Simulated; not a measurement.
# Ge4Cu5Zr5MgSn, r2SCAN: a self-consistent calculation at fixed positions

Program: an electronic-structure code (development build), plane waves with its own PAW datasets. The cell is a stack of two films. It was generated, and needn't be a real material.

## Input

Lengths are in Å, energies in eV and positions fractional. Keys for the starting density, mixing and convergence are left out.

```yaml
crystal:
  lattice:
    - [7.010865, -0.017215, -0.011416]
    - [0.462704, -3.977583, -0.004391]
    - [-0.016237, 0.009008, 9.933828]
  atoms:
    - { symbol: Ge, position: [0.475802, 0.296818, 0.437762] }
    - { symbol: Ge, position: [0.626041, 0.708309, 0.051346] }
    - { symbol: Ge, position: [0.122186, 0.99139, 0.140902] }
    - { symbol: Ge, position: [0.959112, 0.528956, 0.501014] }
    - { symbol: Cu, position: [0.990989, 0.523829, 0.261611] }
    - { symbol: Cu, position: [0.816313, 0.140951, 0.429384] }
    - { symbol: Cu, position: [0.617864, 0.658683, 0.302713] }
    - { symbol: Cu, position: [0.771396, 0.162811, 0.136666] }
    - { symbol: Zr, position: [0.370285, 0.379233, 0.139339] }
    - { symbol: Zr, position: [0.970532, 0.020262, 0.676612] }
    - { symbol: Zr, position: [0.23782, 0.839936, 0.418456] }
    - { symbol: Zr, position: [0.631319, 0.727558, 0.606117] }
    - { symbol: Zr, position: [0.280357, 0.371406, 0.633647] }
    - { symbol: Mg, position: [0.24985, 0.868929, 0.868462] }
    - { symbol: Sn, position: [0.961079, 0.395219, 0.870394] }
    - { symbol: Cu, position: [0.774959, 0.93055, 0.863367] }
kpoints:
  mp_grid: { grid: [3, 5, 2], shift: [0.0, 0.0, 0.5] }
magnetization:
  spin_polarized: false
scf:
  occupations: { method: fermi_dirac }
  lower_state_search: "off"
hamiltonian:
  pseudopotentials: { kind: paw }
  xc: r2scan
basis:
  ecutwfc: 500
```

## Result

- Free energy: -79305.0192 eV per cell, -4956.5637 eV per atom (its zero depends on the PAW datasets)
- Energy extrapolated to zero smearing: -79304.8857 eV per cell
- Valence electrons: 235
- k-points at the start of the run: 15
- Spin: not polarised

Electrons near each atom are the smooth valence density's integral over a sphere (radii in Å: Ge 1.40, Cu 1.40, Zr 1.40, Mg 1.40, Sn 1.40). The spheres may overlap, only waves up to 11 Å⁻¹ are summed, and the values aren't ionic charges.

| Atom | Electrons |
|---|---|
| Ge 1 | 13.69 |
| Ge 2 | 13.25 |
| Ge 3 | 13.26 |
| Ge 4 | 13.92 |
| Cu 5 | 18.80 |
| Cu 6 | 19.09 |
| Cu 7 | 18.74 |
| Cu 8 | 18.71 |
| Zr 9 | 10.15 |
| Zr 10 | 10.70 |
| Zr 11 | 10.27 |
| Zr 12 | 10.12 |
| Zr 13 | 10.45 |
| Mg 14 | 9.07 |
| Sn 15 | 12.67 |
| Cu 16 | 19.04 |

Long-wave Fourier components of the smooth valence density, as its integral over the cell times exp(-iG·r), in electrons:

| h k l | d, Å | Re | Im |
|---|---|---|---|
| 0 0 1 | 9.934 | -12.7 | -35.8 |
| 1 0 0 | 6.962 | 24.1 | 42.0 |
| 1 0 -1 | 5.709 | -8.18 | -3.11 |
| 1 0 1 | 5.693 | 11.5 | 14.6 |
| 0 0 2 | 4.967 | 0.58 | 9.04 |
| 1 0 -2 | 4.049 | 1.11 | -1.89 |
| 1 0 2 | 4.038 | -27.6 | 8.76 |
| 0 1 0 | 3.976 | -0.09 | 1.24 |
| 0 1 -1 | 3.694 | 26.1 | -11.1 |
| 0 1 1 | 3.689 | 13.7 | 30.0 |
| 1 1 0 | 3.643 | 5.28 | -2.96 |
| 2 0 0 | 3.481 | -11.2 | 2.30 |
| 1 1 -1 | 3.424 | 12.2 | 2.23 |
| 1 1 1 | 3.417 | -8.94 | -17.8 |

This state isn't known to be the ground state.
